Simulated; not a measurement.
# SiCH6, BLYP: a self-consistent calculation at fixed positions

Program: an electronic-structure code (development build), plane waves with its own PAW datasets. The system is an isolated atom, molecule or cluster in a periodic box.

## Input

Lengths are in Å, energies in eV and positions fractional. Keys for the starting density, mixing and convergence are left out.

```yaml
crystal:
  lattice:
    - [14.411203, 0.0, 0.0]
    - [0.0, 13.927014, 0.0]
    - [0.0, 0.0, 13.620277]
  atoms:
    - { symbol: Si, position: [0.443509582, 0.490084937, 0.481024505] }
    - { symbol: C, position: [0.567512945, 0.523800551, 0.451056882] }
    - { symbol: H, position: [0.420667144, 0.401977046, 0.427042124] }
    - { symbol: H, position: [0.388471394, 0.568416541, 0.448695464] }
    - { symbol: H, position: [0.432253524, 0.483568002, 0.588970171] }
    - { symbol: H, position: [0.599076074, 0.45969462, 0.411029829] }
    - { symbol: H, position: [0.611528606, 0.532809322, 0.522649485] }
    - { symbol: H, position: [0.579407109, 0.598022954, 0.412687591] }
kpoints:
  mp_grid: { grid: [1, 1, 1], shift: [0.0, 0.0, 0.0] }
magnetization:
  spin_polarized: false
scf:
  occupations: { method: fermi_dirac }
  lower_state_search: "off"
hamiltonian:
  pseudopotentials: { kind: paw }
  xc: blyp
basis:
  ecutwfc: 420
```

## Result

- Free energy: -987.5733 eV per cell, -123.4467 eV per atom (its zero depends on the PAW datasets)
- Energy extrapolated to zero smearing: -987.5733 eV per cell
- Valence electrons: 14
- k-points at the start of the run: 1
- Spin: not polarised

Electrons near each atom are the smooth valence density's integral over a sphere (radii in Å: Si 1.40, C 1.06, H 0.66). The spheres may overlap, only waves up to 11 Å⁻¹ are summed, and the values aren't ionic charges.

| Atom | Electrons |
|---|---|
| Si 1 | 4.19 |
| C 2 | 4.29 |
| H 3 | 0.74 |
| H 4 | 0.78 |
| H 5 | 0.74 |
| H 6 | 0.81 |
| H 7 | 0.78 |
| H 8 | 0.78 |

Long-wave Fourier components of the smooth valence density, as its integral over the cell times exp(-iG·r), in electrons:

| h k l | d, Å | Re | Im |
|---|---|---|---|
| 1 0 0 | 14.411 | -12.0 | 0.42 |
| 0 1 0 | 13.927 | -13.0 | 0.62 |
| 0 0 1 | 13.620 | -12.7 | -2.74 |
| 1 1 0 | 10.015 | 10.6 | -0.96 |
| 1 -1 0 | 10.015 | 11.8 | 0.00 |
| 1 0 1 | 9.899 | 11.5 | 1.95 |
| 1 0 -1 | 9.899 | 10.3 | -2.70 |
| 0 1 1 | 9.738 | 12.0 | 1.85 |
| 0 1 -1 | 9.738 | 11.6 | -3.03 |
| 1 1 1 | 8.068 | -10.4 | -1.04 |
| 1 1 -1 | 8.068 | -8.84 | 2.83 |
| 1 -1 1 | 8.068 | -11.1 | -2.23 |
| 1 -1 -1 | 8.068 | -10.3 | 2.19 |
| 2 0 0 | 7.206 | 7.03 | -0.74 |

This state isn't known to be the ground state.
